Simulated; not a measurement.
# Ba2YCu3O7, a composed functional: a self-consistent calculation at fixed positions

Program: an electronic-structure code (development build), plane waves with its own PAW datasets. The cell matches entry 1008353 of the Crystallography Open Database, at 0.989 times its volume per atom.

## Input

Lengths are in Å, energies in eV and positions fractional. Keys for the starting density, mixing and convergence are left out.

```yaml
crystal:
  lattice:
    - [3.80592165, 0.0, 0.0]
    - [0.0, 3.87078512, 0.0]
    - [0.0, 0.0, 11.63377724]
  atoms:
    - { symbol: Ba, position: [0.5, 0.5, 0.1839] }
    - { symbol: Ba, position: [0.5, 0.5, 0.8161] }
    - { symbol: "Y", position: [0.5, 0.5, 0.5] }
    - { symbol: Cu, position: [0.0, 0.0, 0.0] }
    - { symbol: Cu, position: [0.0, 0.0, 0.3547] }
    - { symbol: Cu, position: [0.0, 0.0, 0.6453] }
    - { symbol: O, position: [0.0, 0.0, 0.1581] }
    - { symbol: O, position: [0.0, 0.0, 0.8419] }
    - { symbol: O, position: [0.5, 0.0, 0.3779] }
    - { symbol: O, position: [0.5, 0.0, 0.6221] }
    - { symbol: O, position: [0.0, 0.5, 0.3776] }
    - { symbol: O, position: [0.0, 0.5, 0.6224] }
    - { symbol: O, position: [0.0, 0.5, 0.0] }
kpoints:
  mp_grid: { grid: [5, 5, 2], shift: [0.0, 0.5, 0.0] }
magnetization:
  spin_polarized: false
scf:
  occupations: { method: fermi_dirac }
  lower_state_search: "off"
hamiltonian:
  pseudopotentials: { kind: paw }
  xc: { exchange: b88, correlation: pbe }
basis:
  ecutwfc: 420
```

## Result

- Free energy: -39697.2713 eV per cell, -3053.6363 eV per atom (its zero depends on the PAW datasets)
- Energy extrapolated to zero smearing: -39697.1990 eV per cell
- Valence electrons: 130
- k-points at the start of the run: 18
- Spin: not polarised

Electrons near each atom are the smooth valence density's integral over a sphere (radii in Å: Ba 1.40, Y 1.40, Cu 1.40, O 0.95). The spheres may overlap, only waves up to 11 Å⁻¹ are summed, and the values aren't ionic charges.

| Atom | Electrons |
|---|---|
| Ba 1 | 7.39 |
| Ba 2 | 7.39 |
| Y 3 | 8.98 |
| Cu 4 | 19.46 |
| Cu 5 | 19.19 |
| Cu 6 | 19.19 |
| O 7 | 5.65 |
| O 8 | 5.65 |
| O 9 | 5.69 |
| O 10 | 5.69 |
| O 11 | 5.69 |
| O 12 | 5.69 |
| O 13 | 5.61 |

Long-wave Fourier components of the smooth valence density, as its integral over the cell times exp(-iG·r), in electrons:

| h k l | d, Å | Re | Im |
|---|---|---|---|
| 0 0 1 | 11.634 | -11.6 | 0.00 |
| 0 0 2 | 5.817 | 9.25 | 0.00 |
| 0 0 3 | 3.878 | 37.2 | 0.00 |
| 0 1 0 | 3.871 | 35.8 | 0.00 |
| 1 0 0 | 3.806 | 46.1 | 0.00 |
| 0 1 1 | 3.673 | -0.45 | 0.00 |
| 0 1 -1 | 3.673 | -0.45 | 0.00 |
| 1 0 1 | 3.617 | 9.65 | 0.00 |
| 1 0 -1 | 3.617 | 9.65 | 0.00 |
| 0 1 2 | 3.223 | -1.59 | 0.00 |
| 0 1 -2 | 3.223 | -1.59 | 0.00 |
| 1 0 2 | 3.185 | 7.71 | 0.00 |
| 1 0 -2 | 3.185 | 7.71 | 0.00 |
| 0 0 4 | 2.908 | -25.4 | 0.00 |

This state isn't known to be the ground state.
